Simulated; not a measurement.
# Er2B2Ni8, BLYP: a self-consistent calculation at fixed positions

Program: an electronic-structure code (development build), plane waves with its own PAW datasets. The cell is a known structure type with other elements put in, then strained and with its atoms displaced. It was generated, and needn't be a real material.

## Input

Lengths are in Å, energies in eV and positions fractional. Keys for the starting density, mixing and convergence are left out.

```yaml
crystal:
  lattice:
    - [4.769333, 0.045479, 0.093933]
    - [-2.345281, 4.162063, -0.125599]
    - [0.130363, -0.126012, 6.783468]
  atoms:
    - { symbol: Er, position: [0.007678, 0.001862, 0.995798] }
    - { symbol: B, position: [0.32558, 0.66613, 0.499158] }
    - { symbol: B, position: [0.666428, 0.346157, 0.498013] }
    - { symbol: Ni, position: [0.491551, 0.992985, 0.28316] }
    - { symbol: Ni, position: [0.501094, 0.496115, 0.289601] }
    - { symbol: Ni, position: [0.995167, 0.490998, 0.284751] }
    - { symbol: Ni, position: [0.985145, 0.506095, 0.720605] }
    - { symbol: Ni, position: [0.50845, 0.500942, 0.713897] }
    - { symbol: Ni, position: [0.49533, 0.005001, 0.710318] }
    - { symbol: Er, position: [0.006125, 0.009241, 0.503674] }
    - { symbol: Ni, position: [0.311174, 0.659904, 0.992029] }
    - { symbol: Ni, position: [0.649531, 0.33633, 0.005602] }
kpoints:
  mp_grid: { grid: [4, 4, 3], shift: [0.5, 0.5, 0.5] }
magnetization:
  spin_polarized: false
scf:
  occupations: { method: fermi_dirac }
  lower_state_search: "off"
hamiltonian:
  pseudopotentials: { kind: paw }
  xc: blyp
basis:
  ecutwfc: 420
```

## Result

- Free energy: -71319.3652 eV per cell, -5943.2804 eV per atom (its zero depends on the PAW datasets)
- Energy extrapolated to zero smearing: -71318.7300 eV per cell
- Valence electrons: 194
- k-points at the start of the run: 24
- Spin: not polarised

Electrons near each atom are the smooth valence density's integral over a sphere (radii in Å: Er 1.40, B 1.15, Ni 1.38). The spheres may overlap, only waves up to 11 Å⁻¹ are summed, and the values aren't ionic charges.

| Atom | Electrons |
|---|---|
| Er 1 | 20.22 |
| B 2 | 3.26 |
| B 3 | 3.39 |
| Ni 4 | 18.30 |
| Ni 5 | 18.48 |
| Ni 6 | 18.38 |
| Ni 7 | 18.39 |
| Ni 8 | 18.46 |
| Ni 9 | 18.35 |
| Er 10 | 20.31 |
| Ni 11 | 18.03 |
| Ni 12 | 18.07 |

Long-wave Fourier components of the smooth valence density, as its integral over the cell times exp(-iG·r), in electrons:

| h k l | d, Å | Re | Im |
|---|---|---|---|
| 0 0 1 | 6.776 | 6.25 | 1.24 |
| 0 1 0 | 4.182 | -14.7 | -1.69 |
| 1 0 0 | 4.177 | -13.2 | -1.85 |
| 1 -1 0 | 4.106 | -13.1 | -6.00 |
| 0 1 -1 | 3.621 | -5.66 | 0.24 |
| 1 -1 1 | 3.596 | -4.78 | -0.77 |
| 1 0 1 | 3.581 | -5.57 | -1.20 |
| 1 0 -1 | 3.531 | -4.01 | -3.09 |
| 0 1 1 | 3.500 | -9.15 | 0.97 |
| 1 -1 -1 | 3.432 | -9.03 | -2.40 |
| 0 0 2 | 3.388 | -14.4 | 1.00 |
| 1 -1 2 | 2.683 | 34.1 | 1.52 |
| 0 1 -2 | 2.683 | 37.2 | 1.57 |
| 1 0 2 | 2.652 | 37.9 | -2.52 |

This state isn't known to be the ground state.
